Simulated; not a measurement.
# GdS2Rb, HSE06: a self-consistent calculation at fixed positions

Program: an electronic-structure code (development build), plane waves with its own PAW datasets. The cell is a known structure type with other elements put in, at an estimated volume. It was generated, and needn't be a real material.

## Input

Lengths are in Å, energies in eV and positions fractional. Keys for the starting density, mixing and convergence are left out.

```yaml
crystal:
  lattice:
    - [2.016254, 3.492249, 0.0]
    - [-2.016254, 3.492249, 0.0]
    - [0.0, -2.328166, 7.606195]
  atoms:
    - { symbol: Gd, position: [0.5, 0.5, 0.5], spin: 7.0 }
    - { symbol: S, position: [0.2309, 0.2309, 0.6927] }
    - { symbol: S, position: [0.7691, 0.7691, 0.3073] }
    - { symbol: Rb, position: [0.0, 0.0, 0.0] }
kpoints:
  mp_grid: { grid: [3, 3, 1], shift: [0, 0, 0] }
magnetization:
  spin_polarized: true
scf:
  occupations: { method: fermi_dirac }
hamiltonian:
  pseudopotentials: { kind: paw }
  xc: hse06
basis:
  ecutwfc: 420
```

## Result

The hybrid ran on the mesh above. Its free energy and density were then corrected to a 5×5×3 mesh, by adding the change that a PBE run showed between the two meshes.

- Free energy: -14417.8055 eV per cell, -3604.4514 eV per atom (its zero depends on the PAW datasets)
- Valence electrons: 39
- k-points at the start of the run: 4
- Spin: collinear
- Total spin moment of the cell: about 7.0 μB

Electrons near each atom are the smooth valence density's integral over a sphere (radii in Å: Gd 1.40, S 1.32, Rb 1.40). The spheres may overlap, only waves up to 11 Å⁻¹ are summed, and the values aren't ionic charges. The spin moments are the program's own, from other spheres that don't overlap.

| Atom | Electrons | Spin moment, μB |
|---|---|---|
| Gd 1 | 15.64 | 6.98 |
| S 2 | 5.45 | -0.03 |
| S 3 | 5.45 | -0.03 |
| Rb 4 | 7.49 | 0.00 |

Long-wave Fourier components of the smooth valence density, as its integral over the cell times exp(-iG·r), in electrons:

| h k l | d, Å | Re | Im |
|---|---|---|---|
| 0 0 1 | 7.606 | -12.2 | 0.00 |
| 0 0 2 | 3.803 | 11.9 | 0.00 |
| 1 0 0 | 3.452 | -5.77 | 0.00 |
| 1 1 -1 | 3.452 | -5.78 | 0.00 |
| 0 1 0 | 3.452 | -5.77 | 0.00 |
| 1 0 -1 | 3.339 | 9.78 | 0.00 |
| 1 1 0 | 3.339 | 9.78 | 0.00 |
| 0 1 -1 | 3.339 | 9.78 | 0.00 |
| 1 0 1 | 2.978 | 19.2 | 0.00 |
| 1 1 -2 | 2.978 | 19.2 | 0.00 |
| 0 1 1 | 2.978 | 19.2 | 0.00 |
| 1 0 -2 | 2.773 | -3.31 | 0.00 |
| 0 1 -2 | 2.773 | -3.31 | 0.00 |
| 1 1 1 | 2.773 | -3.31 | 0.00 |

This state isn't known to be the ground state.
